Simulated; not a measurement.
# O8H4Si4HgEu, PBE: a self-consistent calculation at fixed positions

Program: an electronic-structure code (development build), plane waves with its own PAW datasets. The cell is a stack of two films. It was generated, and needn't be a real material.

## Input

Lengths are in Å, energies in eV and positions fractional. Keys for the starting density, mixing and convergence are left out.

```yaml
crystal:
  lattice:
    - [3.363075, -0.001939, 0.025535]
    - [-0.002373, 4.034812, 0.027643]
    - [0.099696, 0.088192, 13.386447]
  atoms:
    - { symbol: O, position: [0.082492, 0.173117, 0.05089] }
    - { symbol: O, position: [0.576012, 0.749771, 0.451956] }
    - { symbol: O, position: [0.597271, 0.668972, 0.125381] }
    - { symbol: O, position: [0.098608, 0.254104, 0.378032] }
    - { symbol: H, position: [0.109459, 0.856684, 0.644877] }
    - { symbol: H, position: [0.604049, 0.064908, 0.524172] }
    - { symbol: H, position: [0.61841, 0.358431, 0.197985] }
    - { symbol: H, position: [0.083327, 0.54938, 0.312909] }
    - { symbol: Si, position: [0.091646, 0.506642, 0.486587] }
    - { symbol: Si, position: [0.574744, 0.399868, 0.020963] }
    - { symbol: Si, position: [0.591294, 0.01328, 0.349458] }
    - { symbol: Si, position: [0.11047, 0.88487, 0.159769] }
    - { symbol: O, position: [0.097708, 0.663916, 0.610322] }
    - { symbol: O, position: [0.617056, 0.26681, 0.546974] }
    - { symbol: O, position: [0.587901, 0.148623, 0.21736] }
    - { symbol: O, position: [0.122847, 0.771437, 0.292161] }
    - { symbol: Hg, position: [0.581435, 0.945371, 0.757075] }
    - { symbol: Eu, position: [0.087763, 0.436071, 0.911203] }
kpoints:
  mp_grid: { grid: [5, 5, 2], shift: [0.5, 0.5, 0.5] }
magnetization:
  spin_polarized: false
scf:
  occupations: { method: fermi_dirac }
  lower_state_search: "off"
hamiltonian:
  pseudopotentials: { kind: paw }
  xc: pbe
basis:
  ecutwfc: 420
```

## Result

- Free energy: -29712.6376 eV per cell, -1650.7021 eV per atom (its zero depends on the PAW datasets)
- Energy extrapolated to zero smearing: -29712.2786 eV per cell
- Valence electrons: 105
- k-points at the start of the run: 25
- Spin: not polarised

Electrons near each atom are the smooth valence density's integral over a sphere (radii in Å: O 0.95, H 0.66, Si 1.40, Hg 1.40, Eu 1.40). The spheres may overlap, only waves up to 11 Å⁻¹ are summed, and the values aren't ionic charges.

| Atom | Electrons |
|---|---|
| O 1 | 5.82 |
| O 2 | 5.83 |
| O 3 | 5.83 |
| O 4 | 5.83 |
| H 5 | 1.22 |
| H 6 | 1.38 |
| H 7 | 1.33 |
| H 8 | 1.18 |
| Si 9 | 4.52 |
| Si 10 | 4.94 |
| Si 11 | 4.73 |
| Si 12 | 4.41 |
| O 13 | 5.94 |
| O 14 | 5.93 |
| O 15 | 6.05 |
| O 16 | 6.02 |
| Hg 17 | 18.55 |
| Eu 18 | 15.48 |

Long-wave Fourier components of the smooth valence density, as its integral over the cell times exp(-iG·r), in electrons:

| h k l | d, Å | Re | Im |
|---|---|---|---|
| 0 0 1 | 13.384 | 2.35 | 2.54 |
| 0 0 2 | 6.692 | -3.18 | 5.41 |
| 0 0 3 | 4.462 | -3.64 | -3.21 |
| 0 1 0 | 4.035 | 3.10 | 0.55 |
| 0 1 1 | 3.877 | -9.19 | -4.16 |
| 0 1 -1 | 3.849 | -2.68 | -10.5 |
| 0 1 2 | 3.476 | -16.7 | -16.5 |
| 0 1 -2 | 3.435 | -27.3 | -5.91 |
| 1 0 0 | 3.363 | -3.72 | 0.62 |
| 0 0 4 | 3.346 | 4.07 | -0.29 |
| 1 0 1 | 3.273 | 3.31 | -8.35 |
| 1 0 -1 | 3.250 | 10.2 | 0.83 |
| 1 0 2 | 3.023 | 19.8 | 3.96 |
| 0 1 3 | 3.013 | 7.31 | -21.9 |

This state isn't known to be the ground state.
